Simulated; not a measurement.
# Bi2Se2TeY2C2I2, r2SCAN: a self-consistent calculation at fixed positions

Program: an electronic-structure code (development build), plane waves with its own PAW datasets. The cell is a stack of two films. It was generated, and needn't be a real material.

## Input

Lengths are in Å, energies in eV and positions fractional. Keys for the starting density, mixing and convergence are left out.

```yaml
crystal:
  lattice:
    - [4.121805, 0.005267, 0.009298]
    - [-1.963884, -3.526865, 0.01872]
    - [0.047214, -0.1381, 21.10182]
  atoms:
    - { symbol: Bi, position: [0.958496, 0.541333, 0.443742] }
    - { symbol: Bi, position: [0.629975, 0.871546, 0.253622] }
    - { symbol: Se, position: [0.969479, 0.54175, 0.170682] }
    - { symbol: Se, position: [0.291935, 0.206718, 0.04048] }
    - { symbol: Te, position: [0.291878, 0.207652, 0.348669] }
    - { symbol: "Y", position: [0.993282, 0.642307, 0.7974] }
    - { symbol: "Y", position: [0.458177, 0.380788, 0.925814] }
    - { symbol: C, position: [0.568797, 0.929841, 0.844613] }
    - { symbol: C, position: [0.885134, 0.091915, 0.875976] }
    - { symbol: I, position: [0.96586, 0.631501, 0.545032] }
    - { symbol: I, position: [0.329185, 0.311497, 0.7037] }
kpoints:
  mp_grid: { grid: [5, 5, 1], shift: [0.0, 0.5, 0.5] }
magnetization:
  spin_polarized: false
scf:
  occupations: { method: fermi_dirac }
  lower_state_search: "off"
hamiltonian:
  pseudopotentials: { kind: paw }
  xc: r2scan
basis:
  ecutwfc: 500
```

## Result

- Free energy: -66051.8759 eV per cell, -6004.7160 eV per atom (its zero depends on the PAW datasets)
- Energy extrapolated to zero smearing: -66051.7935 eV per cell
- Valence electrons: 142
- k-points at the start of the run: 13
- Spin: not polarised

Electrons near each atom are the smooth valence density's integral over a sphere (radii in Å: Bi 1.40, Se 1.40, Te 1.40, Y 1.40, C 1.06, I 1.40). The spheres may overlap, only waves up to 11 Å⁻¹ are summed, and the values aren't ionic charges.

| Atom | Electrons |
|---|---|
| Bi 1 | 13.31 |
| Bi 2 | 12.69 |
| Se 3 | 14.80 |
| Se 4 | 14.88 |
| Te 5 | 14.18 |
| Y 6 | 8.91 |
| Y 7 | 9.01 |
| C 8 | 4.23 |
| C 9 | 4.22 |
| I 10 | 15.57 |
| I 11 | 15.19 |

Long-wave Fourier components of the smooth valence density, as its integral over the cell times exp(-iG·r), in electrons:

| h k l | d, Å | Re | Im |
|---|---|---|---|
| 0 0 1 | 21.100 | -3.47 | -8.68 |
| 0 0 2 | 10.550 | -6.74 | 7.29 |
| 0 0 3 | 7.033 | -5.81 | -3.37 |
| 0 0 4 | 5.275 | 11.0 | 1.35 |
| 0 0 5 | 4.220 | -2.00 | 3.69 |
| 1 0 0 | 3.598 | 14.1 | -17.0 |
| 1 0 1 | 3.553 | -11.1 | -9.20 |
| 1 0 -1 | 3.541 | -22.3 | -1.85 |
| 0 1 0 | 3.524 | -23.7 | -11.8 |
| 1 -1 0 | 3.517 | 7.76 | -26.3 |
| 0 0 6 | 3.517 | 6.01 | -29.2 |
| 0 1 1 | 3.483 | 14.7 | -18.3 |
| 1 -1 -1 | 3.471 | 9.21 | -1.36 |
| 0 1 -1 | 3.469 | 6.56 | -9.40 |

This state isn't known to be the ground state.
